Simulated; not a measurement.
# Dy4In2Ge4, a composed functional: a self-consistent calculation at fixed positions

Program: an electronic-structure code (development build), plane waves with its own PAW datasets. The cell is strained, with displaced atoms. It was generated, and needn't be a real material.

## Input

Lengths are in Å, energies in eV and positions fractional. Keys for the starting density, mixing and convergence are left out.

```yaml
crystal:
  lattice:
    - [7.467619, -0.015934, 0.006173]
    - [-0.015934, 7.445808, 0.025818]
    - [0.003527, 0.014754, 4.245802]
  atoms:
    - { symbol: Dy, position: [0.189684, 0.681731, 0.481419] }
    - { symbol: Dy, position: [0.317582, 0.171878, 0.499746] }
    - { symbol: Dy, position: [0.815986, 0.319517, 0.449268] }
    - { symbol: Dy, position: [0.659267, 0.822213, 0.49576] }
    - { symbol: In, position: [0.999963, 0.9886, 0.014715] }
    - { symbol: In, position: [0.503001, 0.510179, 0.961098] }
    - { symbol: Ge, position: [0.374887, 0.911138, 0.017258] }
    - { symbol: Ge, position: [0.115978, 0.384586, 0.948649] }
    - { symbol: Ge, position: [0.636634, 0.146653, 0.984696] }
    - { symbol: Ge, position: [0.849319, 0.621868, 0.002197] }
kpoints:
  mp_grid: { grid: [3, 3, 4], shift: [0.0, 0.5, 0.0] }
magnetization:
  spin_polarized: false
scf:
  occupations: { method: cold, width: 0.1463 }
  lower_state_search: "off"
hamiltonian:
  pseudopotentials: { kind: paw }
  xc: { exchange: { rpw86: 0.54, rpbe: 0.46 }, correlation: pbesol }
basis:
  ecutwfc: 420
```

## Result

- Free energy: -71181.4337 eV per cell, -7118.1434 eV per atom (its zero depends on the PAW datasets)
- Energy extrapolated to zero smearing: -71181.3871 eV per cell
- Valence electrons: 162
- k-points at the start of the run: 19
- Spin: not polarised

Electrons near each atom are the smooth valence density's integral over a sphere (radii in Å: Dy 1.40, In 1.40, Ge 1.40). The spheres may overlap, only waves up to 11 Å⁻¹ are summed, and the values aren't ionic charges.

| Atom | Electrons |
|---|---|
| Dy 1 | 17.87 |
| Dy 2 | 17.92 |
| Dy 3 | 17.96 |
| Dy 4 | 17.91 |
| In 5 | 11.46 |
| In 6 | 11.51 |
| Ge 7 | 13.09 |
| Ge 8 | 12.96 |
| Ge 9 | 13.07 |
| Ge 10 | 13.03 |

Long-wave Fourier components of the smooth valence density, as its integral over the cell times exp(-iG·r), in electrons:

| h k l | d, Å | Re | Im |
|---|---|---|---|
| 1 0 0 | 7.468 | -3.66 | 1.27 |
| 0 1 0 | 7.446 | 1.07 | -1.16 |
| 1 -1 0 | 5.284 | -17.2 | -2.28 |
| 1 1 0 | 5.261 | -14.0 | -5.81 |
| 0 0 1 | 4.246 | 2.99 | -2.34 |
| 2 0 0 | 3.734 | -21.9 | -2.24 |
| 0 2 0 | 3.723 | -14.4 | -1.13 |
| 0 1 1 | 3.699 | 0.50 | -5.25 |
| 1 0 1 | 3.693 | 6.13 | 1.83 |
| 1 0 -1 | 3.688 | -1.18 | 7.01 |
| 0 1 -1 | 3.677 | -2.47 | 1.51 |
| 2 -1 0 | 3.343 | -8.53 | 1.12 |
| 1 -2 0 | 3.337 | 9.58 | -8.72 |
| 2 1 0 | 3.332 | 12.2 | 4.04 |

This state isn't known to be the ground state.
